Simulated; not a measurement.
# O7Be4Te, PBEsol: a self-consistent calculation at fixed positions

Program: an electronic-structure code (development build), plane waves with its own PAW datasets. The cell is a slab in vacuum. It was generated, and needn't be a real material.

## Input

Lengths are in Å, energies in eV and positions fractional. Keys for the starting density, mixing and convergence are left out.

```yaml
crystal:
  lattice:
    - [5.550703, 0.0, 0.0]
    - [3.021736, 4.798301, 0.0]
    - [0.0, 0.0, 17.387485]
  atoms:
    - { symbol: O, position: [0.945757, 0.000129, 0.172775] }
    - { symbol: O, position: [0.837085, 0.351504, 0.031902] }
    - { symbol: O, position: [0.978064, 0.504641, 0.177525] }
    - { symbol: O, position: [0.47658, 0.989925, 0.154946] }
    - { symbol: O, position: [0.319866, 0.802848, 0.038646] }
    - { symbol: O, position: [0.811258, 0.782692, 0.042799] }
    - { symbol: O, position: [0.52334, 0.509015, 0.18913] }
    - { symbol: Be, position: [0.815711, 0.831399, 0.143472] }
    - { symbol: Be, position: [0.268746, 0.863949, 0.141907] }
    - { symbol: Be, position: [0.681952, 0.654614, 0.017846] }
    - { symbol: Be, position: [0.778462, 0.329112, 0.136165] }
    - { symbol: Te, position: [0.305761, 0.303507, 0.251241] }
kpoints:
  mp_grid: { grid: [4, 4, 1], shift: [0.0, 0.5, 0.0] }
magnetization:
  spin_polarized: false
scf:
  occupations: { method: fermi_dirac }
  lower_state_search: "off"
hamiltonian:
  pseudopotentials: { kind: paw }
  xc: pbesol
basis:
  ecutwfc: 420
```

## Result

- Free energy: -11185.3495 eV per cell, -932.1125 eV per atom (its zero depends on the PAW datasets)
- Energy extrapolated to zero smearing: -11185.2381 eV per cell
- Valence electrons: 66
- k-points at the start of the run: 8
- Spin: not polarised

Electrons near each atom are the smooth valence density's integral over a sphere (radii in Å: O 0.95, Be 1.31, Te 1.40). The spheres may overlap, only waves up to 11 Å⁻¹ are summed, and the values aren't ionic charges.

| Atom | Electrons |
|---|---|
| O 1 | 5.81 |
| O 2 | 5.51 |
| O 3 | 5.63 |
| O 4 | 5.62 |
| O 5 | 5.38 |
| O 6 | 5.64 |
| O 7 | 5.60 |
| Be 8 | 4.31 |
| Be 9 | 3.35 |
| Be 10 | 5.36 |
| Be 11 | 3.43 |
| Te 12 | 13.85 |

Long-wave Fourier components of the smooth valence density, as the integral over the cell of the density times exp(-iG·r), in electrons:

| h k l | d, Å | Re | Im |
|---|---|---|---|
| 0 0 1 | 17.387 | 34.0 | -45.5 |
| 0 0 2 | 8.694 | -11.6 | -32.1 |
| 0 0 3 | 5.796 | -10.9 | 2.97 |
| 1 1 0 | 4.910 | -7.86 | -0.38 |
| 0 1 0 | 4.798 | -4.17 | -3.05 |
| 1 1 1 | 4.726 | 5.84 | 1.02 |
| 1 1 -1 | 4.726 | -4.57 | -15.6 |
| 1 0 0 | 4.697 | -1.68 | -2.25 |
| 0 1 1 | 4.625 | -7.40 | 11.5 |
| 0 1 -1 | 4.625 | 8.90 | 3.46 |
| 1 0 1 | 4.534 | -4.75 | 10.4 |
| 1 0 -1 | 4.534 | 9.20 | 3.83 |
| 0 0 4 | 4.347 | 12.5 | 6.53 |
| 1 1 2 | 4.276 | 4.64 | -12.5 |

This state isn't known to be the ground state.
